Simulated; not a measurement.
# Ge2Au2Y2, r2SCAN: a self-consistent calculation at fixed positions

Program: an electronic-structure code (development build), plane waves with its own PAW datasets. The cell is a crystal's, with a point defect. It was generated, and needn't be a real material.

## Input

Lengths are in Å, energies in eV and positions fractional. Keys for the starting density, mixing and convergence are left out.

```yaml
crystal:
  lattice:
    - [2.205022, 3.718852, -0.019537]
    - [-2.166239, 3.696461, -0.012542]
    - [-0.011592, -0.030695, 7.422138]
  atoms:
    - { symbol: Ge, position: [0.318336, 0.341137, 0.84075] }
    - { symbol: Ge, position: [0.671822, 0.659874, 0.308716] }
    - { symbol: Au, position: [0.323871, 0.332737, 0.2456] }
    - { symbol: "Y", position: [0.666, 0.681361, 0.748618] }
    - { symbol: "Y", position: [0.99044, 0.023619, 0.038286] }
    - { symbol: Au, position: [0.992467, 0.991927, 0.538804] }
kpoints:
  mp_grid: { grid: [5, 5, 3], shift: [0.0, 0.5, 0.5] }
magnetization:
  spin_polarized: false
scf:
  occupations: { method: gaussian, width: 0.1213 }
  lower_state_search: "off"
hamiltonian:
  pseudopotentials: { kind: paw }
  xc: r2scan
basis:
  ecutwfc: 500
```

## Result

- Free energy: -42653.9110 eV per cell, -7108.9852 eV per atom (its zero depends on the PAW datasets)
- Energy extrapolated to zero smearing: -42653.8968 eV per cell
- Valence electrons: 88
- k-points at the start of the run: 38
- Spin: not polarised

Electrons near each atom are the smooth valence density's integral over a sphere (radii in Å: Ge 1.40, Au 1.40, Y 1.40). The spheres may overlap, only waves up to 11 Å⁻¹ are summed, and the values aren't ionic charges.

| Atom | Electrons |
|---|---|
| Ge 1 | 13.43 |
| Ge 2 | 13.06 |
| Au 3 | 18.11 |
| Y 4 | 9.24 |
| Y 5 | 8.98 |
| Au 6 | 17.84 |

Long-wave Fourier components of the smooth valence density, as the integral over the cell of the density times exp(-iG·r), in electrons:

| h k l | d, Å | Re | Im |
|---|---|---|---|
| 0 0 1 | 7.422 | -4.98 | -7.08 |
| 1 0 0 | 3.783 | 1.24 | -6.07 |
| 0 1 0 | 3.749 | -1.05 | -6.38 |
| 0 0 2 | 3.711 | -14.9 | 6.75 |
| 1 1 0 | 3.707 | -2.38 | 6.69 |
| 1 0 -1 | 3.380 | -7.19 | -14.4 |
| 1 0 1 | 3.361 | -7.74 | -3.60 |
| 0 1 -1 | 3.348 | -6.56 | -15.7 |
| 0 1 1 | 3.344 | -9.43 | -3.63 |
| 1 1 -1 | 3.328 | -7.41 | 1.10 |
| 1 1 1 | 3.305 | -8.74 | 11.9 |
| 1 0 -2 | 2.658 | 22.7 | 16.5 |
| 1 0 2 | 2.640 | 26.7 | -9.30 |
| 0 1 -2 | 2.639 | 24.2 | 16.5 |

This state isn't known to be the ground state.
